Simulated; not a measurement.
# Pd2Sb2Mn2, PBE: a self-consistent calculation at fixed positions

Program: an electronic-structure code (development build), plane waves with its own PAW datasets. The cell is strained, with displaced atoms. It was generated, and needn't be a real material.

## Input

Lengths are in Å, energies in eV and positions fractional. Keys for the starting density, mixing and convergence are left out.

```yaml
crystal:
  lattice:
    - [-3.054831, 0.080264, 3.100956]
    - [3.116603, 0.013325, 3.162728]
    - [-0.06694, 6.269785, 0.093589]
  atoms:
    - { symbol: Pd, position: [0.978402, 0.008106, 0.506171] }
    - { symbol: Pd, position: [0.528576, 0.514987, 0.00708] }
    - { symbol: Sb, position: [0.960402, 0.04606, 0.023222] }
    - { symbol: Sb, position: [0.500543, 0.465568, 0.508403] }
    - { symbol: Mn, position: [0.026308, 0.5362, 0.260866] }
    - { symbol: Mn, position: [0.470055, 0.990536, 0.758874] }
kpoints:
  mp_grid: { grid: [4, 4, 3], shift: [0.5, 0.0, 0.5] }
magnetization:
  spin_polarized: false
scf:
  occupations: { method: fermi_dirac }
  lower_state_search: "off"
hamiltonian:
  pseudopotentials: { kind: paw }
  xc: pbe
basis:
  ecutwfc: 420
```

## Result

- Free energy: -34710.7523 eV per cell, -5785.1254 eV per atom (its zero depends on the PAW datasets)
- Energy extrapolated to zero smearing: -34710.5519 eV per cell
- Valence electrons: 96
- k-points at the start of the run: 24
- Spin: not polarised

Electrons near each atom are the smooth valence density's integral over a sphere (radii in Å: Pd 1.40, Sb 1.40, Mn 1.40). The spheres may overlap, only waves up to 11 Å⁻¹ are summed, and the values aren't ionic charges.

| Atom | Electrons |
|---|---|
| Pd 1 | 17.19 |
| Pd 2 | 17.20 |
| Sb 3 | 13.12 |
| Sb 4 | 13.12 |
| Mn 5 | 14.49 |
| Mn 6 | 14.43 |

Long-wave Fourier components of the smooth valence density, as its integral over the cell times exp(-iG·r), in electrons:

| h k l | d, Å | Re | Im |
|---|---|---|---|
| 0 0 1 | 6.267 | -0.29 | -1.28 |
| 0 1 0 | 4.440 | 0.12 | -1.51 |
| 1 0 0 | 4.350 | -0.19 | 2.97 |
| 1 0 1 | 3.636 | -6.93 | -20.5 |
| 0 1 1 | 3.632 | -3.68 | 22.9 |
| 0 1 -1 | 3.613 | -7.05 | -20.7 |
| 1 0 -1 | 3.514 | -8.12 | 26.1 |
| 0 0 2 | 3.133 | 20.6 | -2.95 |
| 1 1 0 | 3.130 | 21.4 | 0.80 |
| 1 -1 0 | 3.085 | 19.0 | 1.82 |
| 1 1 1 | 2.835 | 5.73 | -7.76 |
| 1 -1 1 | 2.792 | 0.52 | 2.36 |
| 1 1 -1 | 2.767 | -5.97 | -5.05 |
| 1 -1 -1 | 2.744 | -2.01 | 3.56 |

This state isn't known to be the ground state.
